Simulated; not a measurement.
# OsV, r2SCAN: a self-consistent calculation at fixed positions

Program: an electronic-structure code (development build), plane waves with its own PAW datasets. The cell is a known structure type with other elements put in, then strained and with its atoms displaced. It was generated, and needn't be a real material.

## Input

Lengths are in Å, energies in eV and positions fractional. Keys for the starting density, mixing and convergence are left out.

```yaml
crystal:
  lattice:
    - [3.071236, 0.034444, -0.058775]
    - [0.034444, 2.847261, 0.011073]
    - [-0.061357, 0.011559, 3.010714]
  atoms:
    - { symbol: Os, position: [0.995049, 0.954275, 0.908378] }
    - { symbol: V, position: [0.540008, 0.471969, 0.496753] }
kpoints:
  mp_grid: { grid: [6, 6, 6], shift: [0.0, 0.5, 0.0] }
magnetization:
  spin_polarized: false
scf:
  occupations: { method: gaussian, width: 0.1187 }
  lower_state_search: "off"
hamiltonian:
  pseudopotentials: { kind: paw }
  xc: r2scan
basis:
  ecutwfc: 500
```

## Result

- Free energy: -14314.8684 eV per cell, -7157.4342 eV per atom (its zero depends on the PAW datasets)
- Energy extrapolated to zero smearing: -14314.8614 eV per cell
- Valence electrons: 29
- k-points at the start of the run: 108
- Spin: not polarised

Electrons near each atom are the smooth valence density's integral over a sphere (radii in Å: Os 1.40, V 1.40). The spheres may overlap, only waves up to 11 Å⁻¹ are summed, and the values aren't ionic charges.

| Atom | Electrons |
|---|---|
| Os 1 | 15.29 |
| V 2 | 13.04 |

Long-wave Fourier components of the smooth valence density, as its integral over the cell times exp(-iG·r), in electrons:

| h k l | d, Å | Re | Im |
|---|---|---|---|
| 1 0 0 | 3.069 | 1.08 | 2.45 |
| 0 0 1 | 3.009 | -0.74 | 4.88 |
| 0 1 0 | 2.847 | 0.33 | 1.04 |
| 1 0 -1 | 2.192 | 11.2 | -4.78 |
| 1 1 0 | 2.112 | 11.3 | 1.30 |
| 1 0 1 | 2.107 | 10.4 | 1.80 |
| 0 1 1 | 2.077 | 9.29 | 5.27 |
| 1 -1 0 | 2.063 | 10.5 | -3.78 |
| 0 1 -1 | 2.059 | 10.9 | -0.61 |
| 1 1 -1 | 1.746 | -1.03 | -0.52 |
| 1 -1 -1 | 1.728 | -1.69 | -0.72 |
| 1 1 1 | 1.712 | -2.31 | 3.09 |
| 1 -1 1 | 1.676 | -0.81 | 2.83 |
| 2 0 0 | 1.534 | 6.04 | -1.67 |

This state isn't known to be the ground state.
